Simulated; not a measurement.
# HgLi3, PBE: a self-consistent calculation at fixed positions

Program: an electronic-structure code (development build), plane waves with its own PAW datasets. The cell is a known structure type with other elements put in, at an estimated volume. It was generated, and needn't be a real material.

## Input

Lengths are in Å, energies in eV and positions fractional. Keys for the starting density, mixing and convergence are left out.

```yaml
crystal:
  lattice:
    - [0.0, 3.273856, 3.273856]
    - [3.273856, 0.0, 3.273856]
    - [3.273856, 3.273856, 0.0]
  atoms:
    - { symbol: Hg, position: [0.0, 0.0, 0.0] }
    - { symbol: Li, position: [0.5, 0.5, 0.5] }
    - { symbol: Li, position: [0.25, 0.25, 0.25] }
    - { symbol: Li, position: [0.75, 0.75, 0.75] }
kpoints:
  mp_grid: { grid: [5, 5, 5], shift: [0.0, 0.0, 0.0] }
magnetization:
  spin_polarized: false
scf:
  occupations: { method: methfessel_paxton, width: 0.132 }
  lower_state_search: "off"
hamiltonian:
  pseudopotentials: { kind: paw }
  xc: pbe
basis:
  ecutwfc: 420
```

## Result

- Free energy: -14428.6284 eV per cell, -3607.1571 eV per atom (its zero depends on the PAW datasets)
- Energy extrapolated to zero smearing: -14428.6269 eV per cell
- Valence electrons: 29
- k-points at the start of the run: 10
- Spin: not polarised

Electrons near each atom are the smooth valence density's integral over a sphere (radii in Å: Hg 1.40, Li 1.40). The spheres may overlap, only waves up to 11 Å⁻¹ are summed, and the values aren't ionic charges.

| Atom | Electrons |
|---|---|
| Hg 1 | 18.59 |
| Li 2 | 2.56 |
| Li 3 | 2.68 |
| Li 4 | 2.68 |

Long-wave Fourier components of the smooth valence density, as its integral over the cell times exp(-iG·r), in electrons:

| h k l | d, Å | Re | Im |
|---|---|---|---|
| 0 0 1 | 3.780 | 12.6 | 0.00 |
| 0 1 0 | 3.780 | 12.6 | 0.00 |
| 1 0 0 | 3.780 | 12.6 | 0.00 |
| 1 1 1 | 3.780 | 12.6 | 0.00 |
| 0 1 1 | 3.274 | 11.4 | 0.00 |
| 1 0 1 | 3.274 | 11.4 | 0.00 |
| 1 1 0 | 3.274 | 11.4 | 0.00 |
| 0 1 -1 | 2.315 | 14.3 | 0.00 |
| 1 0 -1 | 2.315 | 14.3 | 0.00 |
| 1 1 2 | 2.315 | 14.3 | 0.00 |
| 1 2 1 | 2.315 | 14.3 | 0.00 |
| 1 -1 0 | 2.315 | 14.3 | 0.00 |
| 2 1 1 | 2.315 | 14.3 | 0.00 |
| 0 1 2 | 1.974 | 6.07 | 0.00 |

This state isn't known to be the ground state.
